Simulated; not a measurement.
# AlK4As2, r2SCAN: a self-consistent calculation at fixed positions

Program: an electronic-structure code (development build), plane waves with its own PAW datasets. The cell is a known structure type with other elements put in, at an estimated volume. It was generated, and needn't be a real material.

## Input

Lengths are in Å, energies in eV and positions fractional. Keys for the starting density, mixing and convergence are left out.

```yaml
crystal:
  lattice:
    - [2.888867, 5.003664, 0.0]
    - [-2.888867, 5.003664, 0.0]
    - [0.0, -3.335772, 8.746899]
  atoms:
    - { symbol: Al, position: [0.0, 0.0, 0.0] }
    - { symbol: K, position: [0.37615, 0.37615, 0.12845] }
    - { symbol: K, position: [0.62385, 0.62385, 0.87155] }
    - { symbol: As, position: [0.07985, 0.07985, 0.23955] }
    - { symbol: As, position: [0.92015, 0.92015, 0.76045] }
    - { symbol: K, position: [0.20833, 0.20833, 0.62499] }
    - { symbol: K, position: [0.79167, 0.79167, 0.37501] }
kpoints:
  mp_grid: { grid: [4, 4, 2], shift: [0.0, 0.0, 0.5] }
magnetization:
  spin_polarized: false
scf:
  occupations: { method: fermi_dirac }
  lower_state_search: "off"
hamiltonian:
  pseudopotentials: { kind: paw }
  xc: r2scan
basis:
  ecutwfc: 500
```

## Result

- Free energy: -16441.9004 eV per cell, -2348.8429 eV per atom (its zero depends on the PAW datasets)
- Energy extrapolated to zero smearing: -16441.8536 eV per cell
- Valence electrons: 69
- k-points at the start of the run: 10
- Spin: not polarised

Electrons near each atom are the smooth valence density's integral over a sphere (radii in Å: Al 1.40, K 1.40, As 1.40). The spheres may overlap, only waves up to 11 Å⁻¹ are summed, and the values aren't ionic charges.

| Atom | Electrons |
|---|---|
| Al 1 | 2.69 |
| K 2 | 7.83 |
| K 3 | 7.83 |
| As 4 | 14.22 |
| As 5 | 14.22 |
| K 6 | 7.82 |
| K 7 | 7.82 |

Long-wave Fourier components of the smooth valence density, as its integral over the cell times exp(-iG·r), in electrons:

| h k l | d, Å | Re | Im |
|---|---|---|---|
| 0 0 1 | 8.747 | 4.10 | 0.00 |
| 0 1 0 | 4.915 | 18.1 | 0.00 |
| 1 0 0 | 4.915 | 18.1 | 0.00 |
| 1 1 -1 | 4.915 | 18.0 | 0.00 |
| 0 1 -1 | 4.675 | 3.79 | 0.00 |
| 1 0 -1 | 4.675 | 3.79 | 0.00 |
| 1 1 0 | 4.675 | 3.78 | 0.00 |
| 0 0 2 | 4.373 | -23.9 | 0.00 |
| 0 1 1 | 3.978 | -15.1 | 0.00 |
| 1 1 -2 | 3.978 | -15.1 | 0.00 |
| 1 0 1 | 3.978 | -15.1 | 0.00 |
| 0 1 -2 | 3.622 | 2.39 | 0.00 |
| 1 0 -2 | 3.622 | 2.39 | 0.00 |
| 1 1 1 | 3.622 | 2.39 | 0.00 |

This state isn't known to be the ground state.
